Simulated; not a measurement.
# O5Li2Nb2, r2SCAN: a self-consistent calculation at fixed positions

Program: an electronic-structure code (development build), plane waves with its own PAW datasets. The cell is a crystal's, with a point defect. It was generated, and needn't be a real material.

## Input

Lengths are in Å, energies in eV and positions fractional. Keys for the starting density, mixing and convergence are left out.

```yaml
crystal:
  lattice:
    - [2.61578, 4.400213, -0.076912]
    - [-2.523208, 4.346767, -0.015344]
    - [-0.086169, -2.963512, 4.660973]
  atoms:
    - { symbol: O, position: [0.753016, 0.122655, 0.25362] }
    - { symbol: O, position: [0.38945, 0.730617, 0.248456] }
    - { symbol: O, position: [0.243721, 0.878789, 0.750087] }
    - { symbol: O, position: [0.882738, 0.631722, 0.750231] }
    - { symbol: O, position: [0.623488, 0.236146, 0.746353] }
    - { symbol: Li, position: [0.296557, 0.296053, 0.902388] }
    - { symbol: Li, position: [0.794827, 0.810543, 0.406513] }
    - { symbol: Nb, position: [0.021262, 0.01771, 0.05137] }
    - { symbol: Nb, position: [0.52141, 0.521546, 0.556197] }
kpoints:
  mp_grid: { grid: [4, 4, 4], shift: [0.5, 0.5, 0.0] }
magnetization:
  spin_polarized: false
scf:
  occupations: { method: fermi_dirac }
  lower_state_search: "off"
hamiltonian:
  pseudopotentials: { kind: paw }
  xc: r2scan
basis:
  ecutwfc: 500
```

## Result

- Free energy: -12388.7883 eV per cell, -1376.5320 eV per atom (its zero depends on the PAW datasets)
- Energy extrapolated to zero smearing: -12388.7706 eV per cell
- Valence electrons: 62
- k-points at the start of the run: 32
- Spin: not polarised

Electrons near each atom are the smooth valence density's integral over a sphere (radii in Å: O 0.95, Li 1.40, Nb 1.40). The spheres may overlap, only waves up to 11 Å⁻¹ are summed, and the values aren't ionic charges.

| Atom | Electrons |
|---|---|
| O 1 | 5.77 |
| O 2 | 5.81 |
| O 3 | 5.80 |
| O 4 | 5.84 |
| O 5 | 5.81 |
| Li 6 | 3.30 |
| Li 7 | 3.25 |
| Nb 8 | 11.72 |
| Nb 9 | 12.07 |

Long-wave Fourier components of the smooth valence density, as its integral over the cell times exp(-iG·r), in electrons:

| h k l | d, Å | Re | Im |
|---|---|---|---|
| 0 0 1 | 4.628 | -0.07 | 5.62 |
| 1 0 0 | 4.217 | -3.58 | 3.76 |
| 0 1 0 | 4.198 | 4.03 | 3.88 |
| 1 1 -1 | 4.195 | 0.45 | 5.29 |
| 1 0 -1 | 3.812 | 13.0 | -3.67 |
| 0 1 -1 | 3.694 | 12.9 | 3.48 |
| 1 1 0 | 3.666 | 20.9 | -0.69 |
| 1 1 -2 | 2.746 | 4.27 | 7.57 |
| 0 1 1 | 2.736 | 10.8 | -10.5 |
| 1 0 1 | 2.701 | 11.4 | -5.58 |
| 1 -1 0 | 2.568 | 3.85 | -3.22 |
| 2 1 -1 | 2.558 | 5.35 | 2.72 |
| 1 2 -1 | 2.513 | 5.21 | -3.54 |
| 1 0 -2 | 2.392 | 2.88 | -2.97 |

This state isn't known to be the ground state.
